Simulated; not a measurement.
# SrS, r2SCAN: a self-consistent calculation at fixed positions

Program: an electronic-structure code (development build), plane waves with its own PAW datasets. The cell is a known structure type with other elements put in, at an estimated volume, with no exact symmetry. It was generated, and needn't be a real material.

## Input

Lengths are in Å, energies in eV and positions fractional. Keys for the starting density, mixing and convergence are left out.

```yaml
crystal:
  lattice:
    - [-0.05114066, 3.02756055, 3.09945147]
    - [3.06707321, 0.00221659, 3.04609423]
    - [3.06851802, 2.97564812, 0.00077278]
  atoms:
    - { symbol: Sr, position: [0.962176, 0.024972, 0.02379] }
    - { symbol: S, position: [0.48526, 0.50454, 0.523132] }
kpoints:
  mp_grid: { grid: [5, 5, 5], shift: [0.5, 0.0, 0.5] }
magnetization:
  spin_polarized: false
scf:
  occupations: { method: fermi_dirac }
  lower_state_search: "off"
hamiltonian:
  pseudopotentials: { kind: paw }
  xc: r2scan
basis:
  ecutwfc: 500
```

## Result

- Free energy: -4465.8320 eV per cell, -2232.9160 eV per atom (its zero depends on the PAW datasets)
- Energy extrapolated to zero smearing: -4465.8320 eV per cell
- Valence electrons: 16
- k-points at the start of the run: 63
- Spin: not polarised

Electrons near each atom are the smooth valence density's integral over a sphere (radii in Å: Sr 1.40, S 1.32). The spheres may overlap, only waves up to 11 Å⁻¹ are summed, and the values aren't ionic charges.

| Atom | Electrons |
|---|---|
| Sr 1 | 8.00 |
| S 2 | 5.37 |

Long-wave Fourier components of the smooth valence density, as the integral over the cell of the density times exp(-iG·r), in electrons:

| h k l | d, Å | Re | Im |
|---|---|---|---|
| 1 0 0 | 3.587 | 1.87 | 0.99 |
| 1 1 1 | 3.509 | 2.02 | -0.09 |
| 0 0 1 | 3.506 | 1.99 | -0.32 |
| 0 1 0 | 3.505 | 1.95 | -0.76 |
| 0 1 1 | 3.093 | 7.41 | -1.94 |
| 1 1 0 | 3.072 | 7.59 | 0.56 |
| 1 0 1 | 3.000 | 7.32 | 0.26 |
| 1 0 -1 | 2.198 | 3.77 | 1.35 |
| 1 -1 0 | 2.171 | 3.65 | 1.20 |
| 2 1 1 | 2.165 | 3.81 | 0.47 |
| 1 2 1 | 2.161 | 3.76 | -0.74 |
| 1 1 2 | 2.136 | 3.62 | -0.81 |
| 0 1 -1 | 2.127 | 3.66 | 0.10 |
| 1 -1 -1 | 1.879 | 1.23 | 0.90 |

This state isn't known to be the ground state.
